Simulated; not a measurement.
# Au3CuAs6Ce2, LDA: a self-consistent calculation at fixed positions

Program: an electronic-structure code (development build), plane waves with its own PAW datasets. The cell is a stack of two films. It was generated, and needn't be a real material.

## Input

Lengths are in Å, energies in eV and positions fractional. Keys for the starting density, mixing and convergence are left out.

```yaml
crystal:
  lattice:
    - [4.205622, -0.002905, -0.069662]
    - [-0.003475, 5.023207, 0.055162]
    - [-0.189599, 0.125516, 11.783363]
  atoms:
    - { symbol: Au, position: [0.270404, 0.05301, 0.0581] }
    - { symbol: Au, position: [0.740894, 0.327602, 0.187923] }
    - { symbol: Au, position: [0.27203, 0.559145, 0.071162] }
    - { symbol: Cu, position: [0.750481, 0.797811, 0.196064] }
    - { symbol: As, position: [0.729252, 0.427796, 0.38005] }
    - { symbol: As, position: [0.725308, 0.42992, 0.73226] }
    - { symbol: As, position: [0.237138, 0.940329, 0.369912] }
    - { symbol: As, position: [0.213219, 0.941074, 0.726704] }
    - { symbol: As, position: [0.2033, 0.453719, 0.552038] }
    - { symbol: As, position: [0.22489, 0.43872, 0.903831] }
    - { symbol: Ce, position: [0.743345, 0.936206, 0.552523] }
    - { symbol: Ce, position: [0.725192, 0.947033, 0.910399] }
kpoints:
  mp_grid: { grid: [4, 4, 2], shift: [0.0, 0.5, 0.0] }
magnetization:
  spin_polarized: false
scf:
  occupations: { method: gaussian, width: 0.1127 }
  lower_state_search: "off"
hamiltonian:
  pseudopotentials: { kind: paw }
  xc: lda
basis:
  ecutwfc: 420
```

## Result

- Free energy: -86588.5291 eV per cell, -7215.7108 eV per atom (its zero depends on the PAW datasets)
- Energy extrapolated to zero smearing: -86588.5017 eV per cell
- Valence electrons: 190
- k-points at the start of the run: 16
- Spin: not polarised

Electrons near each atom are the smooth valence density's integral over a sphere (radii in Å: Au 1.40, Cu 1.40, As 1.40, Ce 1.40). The spheres may overlap, only waves up to 11 Å⁻¹ are summed, and the values aren't ionic charges.

| Atom | Electrons |
|---|---|
| Au 1 | 18.20 |
| Au 2 | 18.09 |
| Au 3 | 18.45 |
| Cu 4 | 18.53 |
| As 5 | 14.01 |
| As 6 | 13.84 |
| As 7 | 13.77 |
| As 8 | 14.02 |
| As 9 | 13.84 |
| As 10 | 14.64 |
| Ce 11 | 9.39 |
| Ce 12 | 9.41 |

Long-wave Fourier components of the smooth valence density, as its integral over the cell times exp(-iG·r), in electrons:

| h k l | d, Å | Re | Im |
|---|---|---|---|
| 0 0 1 | 11.777 | 19.6 | -18.3 |
| 0 0 2 | 5.888 | -2.19 | -20.0 |
| 0 1 0 | 5.022 | -9.89 | -1.28 |
| 0 1 1 | 4.656 | 5.68 | -1.53 |
| 0 1 -1 | 4.584 | -4.55 | 1.83 |
| 1 0 0 | 4.204 | -0.40 | -7.16 |
| 1 0 -1 | 4.001 | -26.8 | -19.8 |
| 0 0 3 | 3.925 | -5.56 | -17.2 |
| 1 0 1 | 3.919 | 15.2 | -9.80 |
| 0 1 2 | 3.863 | 0.43 | -3.21 |
| 0 1 -2 | 3.781 | -8.61 | -5.56 |
| 1 0 -2 | 3.475 | -1.94 | -44.5 |
| 1 0 2 | 3.370 | 1.65 | -41.7 |
| 1 -1 0 | 3.225 | -2.36 | -12.1 |

This state isn't known to be the ground state.
